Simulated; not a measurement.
# C2NOH5, B3LYP5: a self-consistent calculation at fixed positions

Program: an electronic-structure code (development build), plane waves with its own PAW datasets. The system is an isolated atom, molecule or cluster in a periodic box.

## Input

Lengths are in Å, energies in eV and positions fractional. Keys for the starting density, mixing and convergence are left out.

```yaml
crystal:
  lattice:
    - [10.118325, 0.0, 0.0]
    - [0.0, 10.166321, 0.0]
    - [0.0, 0.0, 10.658776]
  atoms:
    - { symbol: C, position: [0.546767668, 0.454807218, 0.443767593] }
    - { symbol: C, position: [0.415285371, 0.503210704, 0.490570181] }
    - { symbol: "N", position: [0.437207379, 0.620801152, 0.543937186] }
    - { symbol: O, position: [0.492677076, 0.628208667, 0.64538609] }
    - { symbol: H, position: [0.548123514, 0.371791333, 0.35461391] }
    - { symbol: H, position: [0.618538472, 0.402903547, 0.52205601] }
    - { symbol: H, position: [0.626445065, 0.527660633, 0.407284779] }
    - { symbol: H, position: [0.38753551, 0.424239109, 0.537583003] }
    - { symbol: H, position: [0.373554935, 0.525407915, 0.404519021] }
kpoints:
  mp_grid: { grid: [1, 1, 1], shift: [0, 0, 0] }
magnetization:
  spin_polarized: false
scf:
  occupations: { method: fermi_dirac }
hamiltonian:
  pseudopotentials: { kind: paw }
  xc: b3lyp5
basis:
  ecutwfc: 420
```

## Result

- Free energy: -1532.2595 eV per cell, -170.2511 eV per atom (its zero depends on the PAW datasets)
- Valence electrons: 24
- k-points at the start of the run: 1
- Spin: not polarised

Electrons near each atom are the smooth valence density's integral over a sphere (radii in Å: C 1.06, N 1.02, O 0.95, H 0.66). The spheres may overlap, only waves up to 11 Å⁻¹ are summed, and the values aren't ionic charges.

| Atom | Electrons |
|---|---|
| C 1 | 4.28 |
| C 2 | 5.21 |
| N 3 | 5.79 |
| O 4 | 5.93 |
| H 5 | 0.70 |
| H 6 | 0.74 |
| H 7 | 0.80 |
| H 8 | 1.01 |
| H 9 | 0.96 |

Long-wave Fourier components of the smooth valence density, as its integral over the cell times exp(-iG·r), in electrons:

| h k l | d, Å | Re | Im |
|---|---|---|---|
| 0 0 1 | 10.659 | -19.6 | 3.05 |
| 0 1 0 | 10.166 | -19.1 | 5.34 |
| 1 0 0 | 10.118 | -20.9 | -2.59 |
| 0 1 1 | 7.357 | 11.2 | -5.14 |
| 0 1 -1 | 7.357 | 20.6 | -2.26 |
| 1 0 1 | 7.338 | 18.1 | -0.71 |
| 1 0 -1 | 7.338 | 15.8 | 5.71 |
| 1 1 0 | 7.172 | 18.5 | -3.06 |
| 1 -1 0 | 7.172 | 14.4 | 7.18 |
| 1 1 1 | 5.950 | -11.7 | 3.39 |
| 1 1 -1 | 5.950 | -19.0 | -0.33 |
| 1 -1 1 | 5.950 | -17.2 | -4.07 |
| 1 -1 -1 | 5.950 | -6.39 | -7.01 |
| 0 0 2 | 5.329 | 10.2 | -3.09 |

This state isn't known to be the ground state.
